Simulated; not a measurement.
# Pb2Ge4Gd4, r2SCAN: a self-consistent calculation at fixed positions

Program: an electronic-structure code (development build), plane waves with its own PAW datasets. The cell is a known structure type with other elements put in, at an estimated volume. It was generated, and needn't be a real material.

## Input

Lengths are in Å, energies in eV and positions fractional. Keys for the starting density, mixing and convergence are left out.

```yaml
crystal:
  lattice:
    - [0.0, 5.971932, 0.0]
    - [5.319755, -2.985966, 0.0]
    - [2.07523, 0.0, -7.894031]
  atoms:
    - { symbol: Pb, position: [0.1636, 0.0, 0.25] }
    - { symbol: Pb, position: [0.8364, 0.0, 0.75] }
    - { symbol: Ge, position: [0.268, 0.277, 0.5016] }
    - { symbol: Ge, position: [0.991, 0.723, 0.9984] }
    - { symbol: Ge, position: [0.732, 0.723, 0.4984] }
    - { symbol: Ge, position: [0.009, 0.277, 0.0016] }
    - { symbol: Gd, position: [0.48513, 0.71052, 0.14741] }
    - { symbol: Gd, position: [0.77461, 0.28948, 0.35259] }
    - { symbol: Gd, position: [0.51487, 0.28948, 0.85259] }
    - { symbol: Gd, position: [0.22539, 0.71052, 0.64741] }
kpoints:
  mp_grid: { grid: [4, 4, 3], shift: [0.0, 0.5, 0.5] }
magnetization:
  spin_polarized: false
scf:
  occupations: { method: fermi_dirac }
  lower_state_search: standard
hamiltonian:
  pseudopotentials: { kind: paw }
  xc: r2scan
basis:
  ecutwfc: 500
```

## Result

- Free energy: -78412.5396 eV per cell, -7841.2540 eV per atom (its zero depends on the PAW datasets)
- Valence electrons: 156
- Spin: not polarised

Electrons near each atom are the smooth valence density's integral over a sphere (radii in Å: Pb 1.40, Ge 1.40, Gd 1.40). The spheres may overlap, only waves up to 11 Å⁻¹ are summed, and the values aren't ionic charges.

| Atom | Electrons |
|---|---|
| Pb 1 | 12.16 |
| Pb 2 | 12.16 |
| Ge 3 | 13.00 |
| Ge 4 | 13.00 |
| Ge 5 | 13.00 |
| Ge 6 | 13.00 |
| Gd 7 | 15.83 |
| Gd 8 | 15.83 |
| Gd 9 | 15.83 |
| Gd 10 | 15.83 |

Long-wave Fourier components of the smooth valence density, as its integral over the cell times exp(-iG·r), in electrons:

| h k l | d, Å | Re | Im |
|---|---|---|---|
| 1 0 0 | 5.165 | 8.44 | 0.00 |
| 1 -1 0 | 5.165 | 8.44 | 0.00 |
| 0 1 0 | 5.145 | -0.42 | 0.00 |
| 1 0 1 | 4.599 | 9.20 | 0.00 |
| 1 -1 -1 | 4.599 | -9.20 | 0.00 |
| 1 0 -1 | 4.090 | 4.86 | 0.00 |
| 1 -1 1 | 4.090 | -4.86 | 0.00 |
| 0 0 2 | 3.947 | 11.3 | 0.00 |
| 0 1 2 | 3.606 | 22.3 | 0.00 |
| 1 0 2 | 3.349 | -9.17 | 0.00 |
| 1 -1 -2 | 3.349 | -9.17 | 0.00 |
| 1 1 1 | 3.011 | -28.7 | 0.00 |
| 1 -2 -1 | 3.011 | 28.7 | 0.00 |
| 2 -1 0 | 2.986 | -11.8 | 0.00 |

This state isn't known to be the ground state.
